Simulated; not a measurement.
# Lu2C8Fe2, PBE: a self-consistent calculation at fixed positions

Program: an electronic-structure code (development build), plane waves with its own PAW datasets. The cell is a known structure type with other elements put in, at an estimated volume. It was generated, and needn't be a real material.

## Input

Lengths are in Å, energies in eV and positions fractional. Keys for the starting density, mixing and convergence are left out.

```yaml
crystal:
  lattice:
    - [-3.415212, 3.415212, 3.01202]
    - [3.415212, -3.415212, 3.01202]
    - [3.415212, 3.415212, -3.01202]
  atoms:
    - { symbol: Lu, position: [0.0, 0.0, 0.0] }
    - { symbol: Lu, position: [0.75, 0.25, 0.5] }
    - { symbol: C, position: [0.511, 0.331, 0.18] }
    - { symbol: C, position: [0.081, 0.401, 0.32] }
    - { symbol: C, position: [0.151, 0.331, 0.82] }
    - { symbol: C, position: [0.081, 0.761, 0.68] }
    - { symbol: C, position: [0.239, 0.919, 0.32] }
    - { symbol: C, position: [0.669, 0.489, 0.82] }
    - { symbol: C, position: [0.599, 0.919, 0.68] }
    - { symbol: C, position: [0.669, 0.849, 0.18] }
    - { symbol: Fe, position: [0.5, 0.5, 0.0] }
    - { symbol: Fe, position: [0.25, 0.75, 0.5] }
kpoints:
  mp_grid: { grid: [4, 4, 4], shift: [0.0, 0.0, 0.0] }
magnetization:
  spin_polarized: false
scf:
  occupations: { method: tetrahedron }
  lower_state_search: "off"
hamiltonian:
  pseudopotentials: { kind: paw }
  xc: pbe
basis:
  ecutwfc: 420
```

## Result

- Free energy: -40409.9381 eV per cell, -3367.4948 eV per atom (its zero depends on the PAW datasets)
- Valence electrons: 114
- k-points at the start of the run: 13
- Spin: not polarised

Electrons near each atom are the smooth valence density's integral over a sphere (radii in Å: Lu 1.40, C 1.06, Fe 1.40). The spheres may overlap, only waves up to 11 Å⁻¹ are summed, and the values aren't ionic charges.

| Atom | Electrons |
|---|---|
| Lu 1 | 23.56 |
| Lu 2 | 23.56 |
| C 3 | 3.96 |
| C 4 | 3.96 |
| C 5 | 3.96 |
| C 6 | 3.96 |
| C 7 | 3.96 |
| C 8 | 3.96 |
| C 9 | 3.96 |
| C 10 | 3.96 |
| Fe 11 | 18.97 |
| Fe 12 | 18.97 |

Long-wave Fourier components of the smooth valence density, as its integral over the cell times exp(-iG·r), in electrons:

| h k l | d, Å | Re | Im |
|---|---|---|---|
| 0 1 0 | 4.518 | 5.96 | -5.96 |
| 0 1 -1 | 4.518 | 5.96 | 5.96 |
| 1 0 0 | 4.518 | 5.96 | 5.96 |
| 1 0 -1 | 4.518 | 5.96 | -5.96 |
| 1 -1 1 | 3.415 | 65.1 | 0.00 |
| 1 -1 -1 | 3.415 | 65.1 | 0.00 |
| 0 1 1 | 2.724 | 2.03 | 2.03 |
| 0 1 -2 | 2.724 | 2.03 | -2.03 |
| 1 0 1 | 2.724 | 2.03 | -2.03 |
| 1 0 -2 | 2.724 | 2.03 | 2.03 |
| 1 -2 0 | 2.724 | 2.03 | -2.03 |
| 1 -2 1 | 2.724 | 2.03 | 2.03 |
| 2 -1 0 | 2.724 | 2.03 | -2.03 |
| 2 -1 -1 | 2.724 | 2.03 | 2.03 |

This state isn't known to be the ground state.
